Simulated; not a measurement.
# Sb2Ca4Ba2Cr2S4, a composed functional: a self-consistent calculation at fixed positions

Program: an electronic-structure code (development build), plane waves with its own PAW datasets. The cell is a stack of two films. It was generated, and needn't be a real material.

## Input

Lengths are in Å, energies in eV and positions fractional. Keys for the starting density, mixing and convergence are left out.

```yaml
crystal:
  lattice:
    - [4.899865, 0.073333, -0.099152]
    - [-0.069206, -4.459241, 0.047576]
    - [-0.382873, -0.194669, 18.409704]
  atoms:
    - { symbol: Sb, position: [0.726981, 0.460057, 0.400306], spin: 0.0 }
    - { symbol: Ca, position: [0.220773, 0.9758, 0.379868], spin: 0.0 }
    - { symbol: Ca, position: [0.705667, 0.45709, 0.220755], spin: 0.0 }
    - { symbol: Ca, position: [0.214376, 0.483348, 0.055303], spin: 0.0 }
    - { symbol: Ca, position: [0.737339, 0.972944, 0.06035], spin: 0.0 }
    - { symbol: Sb, position: [0.217883, 0.969158, 0.189829], spin: 0.0 }
    - { symbol: Ba, position: [0.51282, 0.29904, 0.633623], spin: 0.0 }
    - { symbol: Ba, position: [0.010271, 0.797977, 0.816171], spin: 0.0 }
    - { symbol: Cr, position: [0.014899, 0.776816, 0.525988], spin: 3.0 }
    - { symbol: Cr, position: [0.509838, 0.294869, 0.926869], spin: -3.0 }
    - { symbol: S, position: [0.501972, 0.772665, 0.50541], spin: 0.0 }
    - { symbol: S, position: [0.016076, 0.284008, 0.947915], spin: 0.0 }
    - { symbol: S, position: [0.986966, 0.774864, 0.648813], spin: 0.0 }
    - { symbol: S, position: [0.478552, 0.279085, 0.802456], spin: 0.0 }
kpoints:
  mp_grid: { grid: [4, 4, 1], shift: [0.0, 0.0, 0.5] }
magnetization:
  spin_polarized: true
scf:
  occupations: { method: fermi_dirac }
hamiltonian:
  pseudopotentials: { kind: paw }
  xc: { exchange: { b88: 0.76, rpw86: 0.24 }, correlation: lyp }
basis:
  ecutwfc: 420
```

## Result

- Free energy: -42700.4993 eV per cell, -3050.0357 eV per atom (its zero depends on the PAW datasets)
- Energy extrapolated to zero smearing: -42700.3997 eV per cell
- Valence electrons: 142
- k-points at the start of the run: 10
- Spin: collinear
- Total spin moment of the cell: about 0.2 μB

Electrons near each atom are the smooth valence density's integral over a sphere (radii in Å: Sb 1.40, Ca 1.40, Ba 1.40, Cr 1.40, S 1.32). The spheres may overlap, only waves up to 11 Å⁻¹ are summed, and the values aren't ionic charges. The spin moments are the program's own, from other spheres that don't overlap.

| Atom | Electrons | Spin moment, μB |
|---|---|---|
| Sb 1 | 13.16 | -0.05 |
| Ca 2 | 8.42 | 0.02 |
| Ca 3 | 8.39 | 0.04 |
| Ca 4 | 8.71 | 0.01 |
| Ca 5 | 8.51 | 0.03 |
| Sb 6 | 13.23 | 0.01 |
| Ba 7 | 7.35 | 0.01 |
| Ba 8 | 7.35 | -0.01 |
| Cr 9 | 13.19 | 3.12 |
| Cr 10 | 13.20 | -3.13 |
| S 11 | 5.42 | -0.04 |
| S 12 | 5.53 | 0.00 |
| S 13 | 5.43 | 0.01 |
| S 14 | 5.43 | -0.03 |

Long-wave Fourier components of the smooth valence density, as its integral over the cell times exp(-iG·r), in electrons:

| h k l | d, Å | Re | Im |
|---|---|---|---|
| 0 0 1 | 18.395 | 0.75 | -8.86 |
| 0 0 2 | 9.198 | 17.6 | 2.54 |
| 0 0 3 | 6.132 | -10.5 | 2.64 |
| 1 0 0 | 4.895 | 0.95 | -0.91 |
| 1 0 -1 | 4.779 | -7.61 | -4.71 |
| 1 0 1 | 4.684 | -10.4 | -8.85 |
| 0 0 4 | 4.599 | -6.32 | 11.3 |
| 0 1 0 | 4.457 | -1.52 | -0.70 |
| 1 0 -2 | 4.396 | 10.1 | 12.7 |
| 0 1 1 | 4.352 | 4.78 | -27.9 |
| 0 1 -1 | 4.312 | -1.77 | -20.9 |
| 1 0 2 | 4.250 | -5.46 | -4.03 |
| 0 1 2 | 4.043 | 8.87 | -7.14 |
| 0 1 -2 | 3.979 | -20.2 | 13.7 |

This state isn't known to be the ground state.
